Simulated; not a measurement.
# La4O4I4, r2SCAN: a self-consistent calculation at fixed positions

Program: an electronic-structure code (development build), plane waves with its own PAW datasets. The cell is strained, with displaced atoms. It was generated, and needn't be a real material.

## Input

Lengths are in Å, energies in eV and positions fractional. Keys for the starting density, mixing and convergence are left out.

```yaml
crystal:
  lattice:
    - [8.410795, 0.052359, 0.009299]
    - [0.02618, 3.829194, -0.027344]
    - [0.010239, -0.060218, 9.019271]
  atoms:
    - { symbol: La, position: [0.983298, 0.497098, 0.138837] }
    - { symbol: La, position: [0.468552, 0.470149, 0.133861] }
    - { symbol: La, position: [0.24641, 0.950411, 0.868905] }
    - { symbol: La, position: [0.740028, 0.054617, 0.858841] }
    - { symbol: O, position: [0.003257, 0.968973, 0.995352] }
    - { symbol: O, position: [0.515605, 0.014115, 0.99464] }
    - { symbol: O, position: [0.25718, 0.462642, 0.987176] }
    - { symbol: O, position: [0.756619, 0.564481, 0.979418] }
    - { symbol: I, position: [0.989472, 0.5455, 0.647301] }
    - { symbol: I, position: [0.513123, 0.500876, 0.650408] }
    - { symbol: I, position: [0.248824, 0.997368, 0.338185] }
    - { symbol: I, position: [0.74591, 0.046569, 0.353078] }
kpoints:
  mp_grid: { grid: [2, 5, 2], shift: [0.5, 0.5, 0.0] }
magnetization:
  spin_polarized: false
scf:
  occupations: { method: methfessel_paxton, width: 0.1339 }
  lower_state_search: "off"
hamiltonian:
  pseudopotentials: { kind: paw }
  xc: r2scan
basis:
  ecutwfc: 500
```

## Result

- Free energy: -57468.9847 eV per cell, -4789.0821 eV per atom (its zero depends on the PAW datasets)
- Energy extrapolated to zero smearing: -57468.9847 eV per cell
- Valence electrons: 136
- k-points at the start of the run: 10
- Spin: not polarised

Electrons near each atom are the smooth valence density's integral over a sphere (radii in Å: La 1.40, O 0.95, I 1.40). The spheres may overlap, only waves up to 11 Å⁻¹ are summed, and the values aren't ionic charges.

| Atom | Electrons |
|---|---|
| La 1 | 8.25 |
| La 2 | 8.36 |
| La 3 | 8.38 |
| La 4 | 8.42 |
| O 5 | 5.76 |
| O 6 | 5.79 |
| O 7 | 5.84 |
| O 8 | 5.78 |
| I 9 | 15.18 |
| I 10 | 15.20 |
| I 11 | 15.20 |
| I 12 | 15.17 |

Long-wave Fourier components of the smooth valence density, as the integral over the cell of the density times exp(-iG·r), in electrons:

| h k l | d, Å | Re | Im |
|---|---|---|---|
| 0 0 1 | 9.019 | 11.6 | 1.07 |
| 1 0 0 | 8.410 | -0.50 | 2.02 |
| 1 0 1 | 6.158 | -4.13 | -3.36 |
| 1 0 -1 | 6.144 | 3.34 | -2.45 |
| 0 0 2 | 4.509 | 0.38 | 2.22 |
| 2 0 0 | 4.205 | -0.89 | 1.05 |
| 1 0 2 | 3.978 | 0.11 | 0.52 |
| 1 0 -2 | 3.970 | 0.34 | 1.84 |
| 0 1 0 | 3.829 | -0.06 | 0.25 |
| 2 0 1 | 3.815 | 1.92 | 24.1 |
| 2 0 -1 | 3.808 | -3.85 | -20.2 |
| 0 1 -1 | 3.542 | 6.89 | 23.1 |
| 0 1 1 | 3.507 | -4.97 | -22.0 |
| 1 1 0 | 3.502 | 3.21 | 4.67 |

This state isn't known to be the ground state.
